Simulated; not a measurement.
# P8Hg2In2Ag4, revPBE: a self-consistent calculation at fixed positions

Program: an electronic-structure code (development build), plane waves with its own PAW datasets. The cell is a known structure type with other elements put in, then strained and with its atoms displaced. It was generated, and needn't be a real material.

## Input

Lengths are in Å, energies in eV and positions fractional. Keys for the starting density, mixing and convergence are left out.

```yaml
crystal:
  lattice:
    - [7.941197, 0.000151, -0.002429]
    - [0.000131, 6.940321, -0.009068]
    - [-0.002007, -0.008636, 6.56458]
  atoms:
    - { symbol: P, position: [0.010561, 0.634089, 0.176685] }
    - { symbol: P, position: [0.514195, 0.352175, 0.596771] }
    - { symbol: Hg, position: [0.002076, 0.66257, 0.537138] }
    - { symbol: Hg, position: [0.467221, 0.354653, 0.03961] }
    - { symbol: P, position: [0.259144, 0.184705, 0.123036] }
    - { symbol: P, position: [0.22082, 0.817899, 0.642463] }
    - { symbol: P, position: [0.71865, 0.187545, 0.121245] }
    - { symbol: P, position: [0.768256, 0.777544, 0.609687] }
    - { symbol: In, position: [0.993433, 0.37208, 0.065797] }
    - { symbol: In, position: [0.509867, 0.684523, 0.540075] }
    - { symbol: Ag, position: [0.235669, 0.200805, 0.504279] }
    - { symbol: Ag, position: [0.270707, 0.832407, 0.983523] }
    - { symbol: Ag, position: [0.729338, 0.150065, 0.483425] }
    - { symbol: Ag, position: [0.721539, 0.848373, 0.018071] }
    - { symbol: P, position: [0.002582, 0.326024, 0.649817] }
    - { symbol: P, position: [0.490871, 0.671333, 0.199732] }
kpoints:
  mp_grid: { grid: [3, 3, 3], shift: [0.5, 0.5, 0.0] }
magnetization:
  spin_polarized: false
scf:
  occupations: { method: fermi_dirac }
  lower_state_search: "off"
hamiltonian:
  pseudopotentials: { kind: paw }
  xc: revpbe
basis:
  ecutwfc: 420
```

## Result

- Free energy: -75289.6766 eV per cell, -4705.6048 eV per atom (its zero depends on the PAW datasets)
- Energy extrapolated to zero smearing: -75289.5042 eV per cell
- Valence electrons: 182
- k-points at the start of the run: 14
- Spin: not polarised

Electrons near each atom are the smooth valence density's integral over a sphere (radii in Å: P 1.39, Hg 1.40, In 1.40, Ag 1.40). The spheres may overlap, only waves up to 11 Å⁻¹ are summed, and the values aren't ionic charges.

| Atom | Electrons |
|---|---|
| P 1 | 5.09 |
| P 2 | 4.52 |
| Hg 3 | 19.35 |
| Hg 4 | 19.03 |
| P 5 | 4.94 |
| P 6 | 4.92 |
| P 7 | 4.62 |
| P 8 | 5.18 |
| In 9 | 12.05 |
| In 10 | 12.09 |
| Ag 11 | 18.20 |
| Ag 12 | 18.16 |
| Ag 13 | 18.15 |
| Ag 14 | 18.02 |
| P 15 | 4.50 |
| P 16 | 4.69 |

Long-wave Fourier components of the smooth valence density, as its integral over the cell times exp(-iG·r), in electrons:

| h k l | d, Å | Re | Im |
|---|---|---|---|
| 1 0 0 | 7.941 | -5.54 | -3.27 |
| 0 1 0 | 6.940 | -2.19 | 2.00 |
| 0 0 1 | 6.565 | -3.18 | -5.29 |
| 1 1 0 | 5.226 | -9.57 | 14.0 |
| 1 -1 0 | 5.226 | -1.51 | -0.62 |
| 1 0 -1 | 5.061 | -21.4 | -8.08 |
| 1 0 1 | 5.058 | -12.1 | -0.39 |
| 0 1 -1 | 4.775 | 12.9 | 8.00 |
| 0 1 1 | 4.763 | -11.6 | 12.0 |
| 1 1 -1 | 4.093 | 2.01 | -6.13 |
| 1 -1 1 | 4.092 | 6.16 | 1.58 |
| 1 -1 -1 | 4.085 | -2.54 | 3.78 |
| 1 1 1 | 4.084 | 9.18 | -2.18 |
| 2 0 0 | 3.971 | -9.74 | -4.38 |

This state isn't known to be the ground state.
